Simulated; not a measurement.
# MgSi15C16, PBE: a self-consistent calculation at fixed positions

Program: an electronic-structure code (development build), plane waves with its own PAW datasets. The cell is a crystal's, with a point defect. It was generated, and needn't be a real material.

## Input

Lengths are in Å, energies in eV and positions fractional. Keys for the starting density, mixing and convergence are left out.

```yaml
crystal:
  lattice:
    - [6.17254986, 0.0, 0.0]
    - [-3.08627493, 5.34558499, 0.0]
    - [0.0, 0.0, 9.96866803]
  atoms:
    - { symbol: Mg, position: [0.166666667, 0.833333333, 0.0] }
    - { symbol: Si, position: [0.166666667, 0.833333333, 0.5] }
    - { symbol: Si, position: [0.166666667, 0.333333333, 0.0] }
    - { symbol: Si, position: [0.166666667, 0.333333333, 0.5] }
    - { symbol: Si, position: [0.666666667, 0.833333333, 0.0] }
    - { symbol: Si, position: [0.666666667, 0.833333333, 0.5] }
    - { symbol: Si, position: [0.666666667, 0.333333333, 0.0] }
    - { symbol: Si, position: [0.666666667, 0.333333333, 0.5] }
    - { symbol: Si, position: [0.333333333, 0.666666667, 0.25] }
    - { symbol: Si, position: [0.333333333, 0.666666667, 0.75] }
    - { symbol: Si, position: [0.333333333, 0.166666667, 0.25] }
    - { symbol: Si, position: [0.333333333, 0.166666667, 0.75] }
    - { symbol: Si, position: [0.833333333, 0.666666667, 0.25] }
    - { symbol: Si, position: [0.833333333, 0.666666667, 0.75] }
    - { symbol: Si, position: [0.833333333, 0.166666667, 0.25] }
    - { symbol: Si, position: [0.833333333, 0.166666667, 0.75] }
    - { symbol: C, position: [0.166666667, 0.833333333, 0.1895], spin: 0.5 }
    - { symbol: C, position: [0.166666667, 0.833333333, 0.6895] }
    - { symbol: C, position: [0.166666667, 0.333333333, 0.1895] }
    - { symbol: C, position: [0.166666667, 0.333333333, 0.6895] }
    - { symbol: C, position: [0.666666667, 0.833333333, 0.1895] }
    - { symbol: C, position: [0.666666667, 0.833333333, 0.6895] }
    - { symbol: C, position: [0.666666667, 0.333333333, 0.1895] }
    - { symbol: C, position: [0.666666667, 0.333333333, 0.6895] }
    - { symbol: C, position: [0.333333333, 0.666666667, 0.4395] }
    - { symbol: C, position: [0.333333333, 0.666666667, 0.9395], spin: 0.5 }
    - { symbol: C, position: [0.333333333, 0.166666667, 0.4395] }
    - { symbol: C, position: [0.333333333, 0.166666667, 0.9395], spin: 0.5 }
    - { symbol: C, position: [0.833333333, 0.666666667, 0.4395] }
    - { symbol: C, position: [0.833333333, 0.666666667, 0.9395], spin: 0.5 }
    - { symbol: C, position: [0.833333333, 0.166666667, 0.4395] }
    - { symbol: C, position: [0.833333333, 0.166666667, 0.9395] }
kpoints:
  mp_grid: { grid: [4, 4, 2], shift: [0.0, 0.0, 0.5] }
magnetization:
  spin_polarized: true
scf:
  occupations: { method: fermi_dirac, width: 0.0456 }
hamiltonian:
  pseudopotentials: { kind: paw }
  xc: pbe
basis:
  ecutwfc: 420
```

## Result

- Free energy: -15476.2633 eV per cell, -483.6332 eV per atom (its zero depends on the PAW datasets)
- Energy extrapolated to zero smearing: -15476.2429 eV per cell
- Valence electrons: 134
- k-points at the start of the run: 5
- Spin: collinear
- Total spin moment of the cell: about 0.8 μB

Electrons near each atom are the smooth valence density's integral over a sphere (radii in Å: Mg 1.40, Si 1.40, C 1.06). The spheres may overlap, only waves up to 11 Å⁻¹ are summed, and the values aren't ionic charges. The spin moments are the program's own, from other spheres that don't overlap.

| Atom | Electrons | Spin moment, μB |
|---|---|---|
| Mg 1 | 10.67 | 0.02 |
| Si 2 | 4.55 | 0.00 |
| Si 3 | 4.54 | 0.00 |
| Si 4 | 4.55 | 0.00 |
| Si 5 | 4.54 | 0.00 |
| Si 6 | 4.55 | 0.00 |
| Si 7 | 4.54 | 0.00 |
| Si 8 | 4.55 | 0.00 |
| Si 9 | 4.55 | 0.00 |
| Si 10 | 4.54 | 0.00 |
| Si 11 | 4.55 | 0.00 |
| Si 12 | 4.54 | 0.00 |
| Si 13 | 4.55 | 0.00 |
| Si 14 | 4.54 | 0.00 |
| Si 15 | 4.55 | 0.00 |
| Si 16 | 4.55 | 0.00 |
| C 17 | 4.19 | 0.15 |
| C 18 | 4.27 | 0.01 |
| C 19 | 4.27 | 0.00 |
| C 20 | 4.27 | 0.01 |
| C 21 | 4.27 | 0.00 |
| C 22 | 4.27 | 0.01 |
| C 23 | 4.27 | 0.00 |
| C 24 | 4.27 | 0.01 |
| C 25 | 4.27 | 0.02 |
| C 26 | 4.17 | 0.07 |
| C 27 | 4.27 | 0.02 |
| C 28 | 4.17 | 0.07 |
| C 29 | 4.27 | 0.02 |
| C 30 | 4.17 | 0.07 |
| C 31 | 4.27 | 0.01 |
| C 32 | 4.26 | 0.01 |

Long-wave Fourier components of the smooth valence density, as its integral over the cell times exp(-iG·r), in electrons:

| h k l | d, Å | Re | Im |
|---|---|---|---|
| 0 0 1 | 9.969 | 6.10 | -0.02 |
| 0 1 0 | 5.346 | 3.06 | 5.34 |
| 1 0 0 | 5.346 | 3.06 | -5.34 |
| 1 -1 0 | 5.346 | -3.06 | -5.34 |
| 0 0 2 | 4.984 | 6.16 | 0.01 |
| 0 1 1 | 4.711 | 3.08 | 5.33 |
| 0 1 -1 | 4.711 | 3.05 | 5.38 |
| 1 0 1 | 4.711 | 3.05 | -5.38 |
| 1 0 -1 | 4.711 | 3.08 | -5.33 |
| 1 -1 1 | 4.711 | -3.08 | -5.33 |
| 1 -1 -1 | 4.711 | -3.05 | -5.38 |
| 0 1 2 | 3.646 | 3.09 | 5.32 |
| 0 1 -2 | 3.646 | 3.08 | 5.36 |
| 1 0 2 | 3.646 | 3.08 | -5.36 |

This state isn't known to be the ground state.
